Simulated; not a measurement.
# I6Cs2N, PBE: a self-consistent calculation at fixed positions

Program: an electronic-structure code (development build), plane waves with its own PAW datasets. The cell is a known structure type with other elements put in, then strained and with its atoms displaced. It was generated, and needn't be a real material.

## Input

Lengths are in Å, energies in eV and positions fractional. Keys for the starting density, mixing and convergence are left out.

```yaml
crystal:
  lattice:
    - [-0.006353, 5.697832, 5.689893]
    - [5.724346, -0.02195, 5.70549]
    - [5.719151, 5.708233, -0.016754]
  atoms:
    - { symbol: I, position: [0.737288, 0.25289, 0.263904] }
    - { symbol: I, position: [0.233384, 0.749546, 0.26733] }
    - { symbol: I, position: [0.261274, 0.737877, 0.766218] }
    - { symbol: I, position: [0.754218, 0.252152, 0.750853] }
    - { symbol: I, position: [0.246545, 0.251585, 0.753481] }
    - { symbol: I, position: [0.756829, 0.744418, 0.254158] }
    - { symbol: Cs, position: [0.232854, 0.240881, 0.27753] }
    - { symbol: Cs, position: [0.752588, 0.731207, 0.753227] }
    - { symbol: "N", position: [0.996544, 0.996629, 0.007878] }
kpoints:
  mp_grid: { grid: [3, 3, 3], shift: [0.5, 0.0, 0.0] }
magnetization:
  spin_polarized: false
scf:
  occupations: { method: fermi_dirac }
  lower_state_search: "off"
hamiltonian:
  pseudopotentials: { kind: paw }
  xc: pbe
basis:
  ecutwfc: 420
```

## Result

- Free energy: -56803.7689 eV per cell, -6311.5299 eV per atom (its zero depends on the PAW datasets)
- Energy extrapolated to zero smearing: -56803.6475 eV per cell
- Valence electrons: 125
- k-points at the start of the run: 14
- Spin: not polarised

Electrons near each atom are the smooth valence density's integral over a sphere (radii in Å: I 1.40, Cs 1.40, N 1.02). The spheres may overlap, only waves up to 11 Å⁻¹ are summed, and the values aren't ionic charges.

| Atom | Electrons |
|---|---|
| I 1 | 14.96 |
| I 2 | 14.96 |
| I 3 | 14.96 |
| I 4 | 14.96 |
| I 5 | 14.96 |
| I 6 | 14.95 |
| Cs 7 | 6.68 |
| Cs 8 | 6.68 |
| N 9 | 4.09 |

Long-wave Fourier components of the smooth valence density, as its integral over the cell times exp(-iG·r), in electrons:

| h k l | d, Å | Re | Im |
|---|---|---|---|
| 0 1 0 | 6.616 | 1.82 | -0.01 |
| 0 0 1 | 6.608 | 2.13 | -0.05 |
| 1 0 0 | 6.591 | 6.11 | 0.19 |
| 1 1 1 | 6.582 | 7.28 | -0.12 |
| 0 1 1 | 5.725 | 20.6 | -0.25 |
| 1 0 1 | 5.714 | 20.3 | -2.54 |
| 1 1 0 | 5.706 | 20.5 | 0.37 |
| 0 1 -1 | 4.049 | -12.1 | 2.86 |
| 1 -1 0 | 4.048 | -11.6 | -1.46 |
| 1 0 -1 | 4.042 | -12.0 | 1.17 |
| 1 2 1 | 4.041 | -11.9 | 1.55 |
| 1 1 2 | 4.040 | -11.5 | 3.96 |
| 2 1 1 | 4.026 | -11.8 | -0.13 |
| 0 2 1 | 3.454 | 6.43 | -0.10 |

This state isn't known to be the ground state.
